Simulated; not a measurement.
# YNa, r2SCAN: a self-consistent calculation at fixed positions

Program: an electronic-structure code (development build), plane waves with its own PAW datasets. The system is an isolated atom, molecule or cluster in a periodic box.

## Input

Lengths are in Å, energies in eV and positions fractional. Keys for the starting density, mixing and convergence are left out.

```yaml
crystal:
  lattice:
    - [12.416882, 0.0, 0.0]
    - [0.0, 12.416882, 0.0]
    - [0.0, 0.0, 12.416882]
  atoms:
    - { symbol: "Y", position: [0.5, 0.5, 0.298661202], spin: 1.0 }
    - { symbol: Na, position: [0.5, 0.5, 0.701338798], spin: 1.0 }
kpoints:
  mp_grid: { grid: [1, 1, 1], shift: [0.0, 0.0, 0.0] }
magnetization:
  spin_polarized: true
scf:
  occupations: { method: fermi_dirac }
hamiltonian:
  pseudopotentials: { kind: paw }
  xc: r2scan
basis:
  ecutwfc: 500
```

## Result

- Free energy: -5343.3670 eV per cell, -2671.6835 eV per atom (its zero depends on the PAW datasets)
- Energy extrapolated to zero smearing: -5343.3629 eV per cell
- Valence electrons: 20
- k-points at the start of the run: 1
- Spin: collinear
- Total spin moment of the cell: about 2.0 μB

Electrons near each atom are the smooth valence density's integral over a sphere (radii in Å: Y 1.40, Na 1.40). The spheres may overlap, only waves up to 11 Å⁻¹ are summed, and the values aren't ionic charges. The spin moments are the program's own, from other spheres that don't overlap.

| Atom | Electrons | Spin moment, μB |
|---|---|---|
| Y 1 | 8.75 | 0.99 |
| Na 2 | 8.15 | 0.54 |

Long-wave Fourier components of the smooth valence density, as its integral over the cell times exp(-iG·r), in electrons:

| h k l | d, Å | Re | Im |
|---|---|---|---|
| 0 0 1 | 12.417 | -5.81 | -1.59 |
| 0 1 0 | 12.417 | -19.0 | 0.00 |
| 1 0 0 | 12.417 | -19.0 | 0.00 |
| 0 1 1 | 8.780 | 5.55 | 1.23 |
| 0 1 -1 | 8.780 | 5.55 | -1.23 |
| 1 0 1 | 8.780 | 5.55 | 1.23 |
| 1 0 -1 | 8.780 | 5.55 | -1.23 |
| 1 1 0 | 8.780 | 18.2 | 0.00 |
| 1 -1 0 | 8.780 | 18.2 | 0.00 |
| 1 1 1 | 7.169 | -5.31 | -0.91 |
| 1 1 -1 | 7.169 | -5.31 | 0.91 |
| 1 -1 1 | 7.169 | -5.31 | -0.91 |
| 1 -1 -1 | 7.169 | -5.31 | 0.91 |
| 0 0 2 | 6.208 | -13.7 | 0.37 |

This state isn't known to be the ground state.
